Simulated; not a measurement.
# RhAl, PBE: a self-consistent calculation at fixed positions

Program: an electronic-structure code (development build), plane waves with its own PAW datasets. The cell is a known structure type with other elements put in, at an estimated volume. It was generated, and needn't be a real material.

## Input

Lengths are in Å, energies in eV and positions fractional. Keys for the starting density, mixing and convergence are left out.

```yaml
crystal:
  lattice:
    - [2.959213, 0.0, 0.0]
    - [0.0, 2.959213, 0.0]
    - [0.0, 0.0, 2.959213]
  atoms:
    - { symbol: Rh, position: [0.5, 0.5, 0.5] }
    - { symbol: Al, position: [0.0, 0.0, 0.0] }
kpoints:
  mp_grid: { grid: [6, 6, 6], shift: [0.0, 0.0, 0.0] }
magnetization:
  spin_polarized: false
scf:
  occupations: { method: gaussian, width: 0.1658 }
  lower_state_search: "off"
hamiltonian:
  pseudopotentials: { kind: paw }
  xc: pbe
basis:
  ecutwfc: 420
```

## Result

- Free energy: -6942.5136 eV per cell, -3471.2568 eV per atom (its zero depends on the PAW datasets)
- Energy extrapolated to zero smearing: -6942.5099 eV per cell
- Valence electrons: 20
- k-points at the start of the run: 20
- Spin: not polarised

Electrons near each atom are the smooth valence density's integral over a sphere (radii in Å: Rh 1.40, Al 1.40). The spheres may overlap, only waves up to 11 Å⁻¹ are summed, and the values aren't ionic charges.

| Atom | Electrons |
|---|---|
| Rh 1 | 16.62 |
| Al 2 | 2.68 |

Long-wave Fourier components of the smooth valence density, as its integral over the cell times exp(-iG·r), in electrons:

| h k l | d, Å | Re | Im |
|---|---|---|---|
| 0 0 1 | 2.959 | -10.1 | 0.00 |
| 0 1 0 | 2.959 | -10.1 | 0.00 |
| 1 0 0 | 2.959 | -10.1 | 0.00 |
| 0 1 1 | 2.092 | 7.00 | 0.00 |
| 0 1 -1 | 2.092 | 7.00 | 0.00 |
| 1 0 1 | 2.092 | 7.00 | 0.00 |
| 1 0 -1 | 2.092 | 7.00 | 0.00 |
| 1 1 0 | 2.092 | 7.00 | 0.00 |
| 1 -1 0 | 2.092 | 7.00 | 0.00 |
| 1 1 1 | 1.708 | -5.22 | 0.00 |
| 1 1 -1 | 1.708 | -5.22 | 0.00 |
| 1 -1 1 | 1.708 | -5.22 | 0.00 |
| 1 -1 -1 | 1.708 | -5.22 | 0.00 |
| 0 0 2 | 1.480 | 3.49 | 0.00 |

This state isn't known to be the ground state.
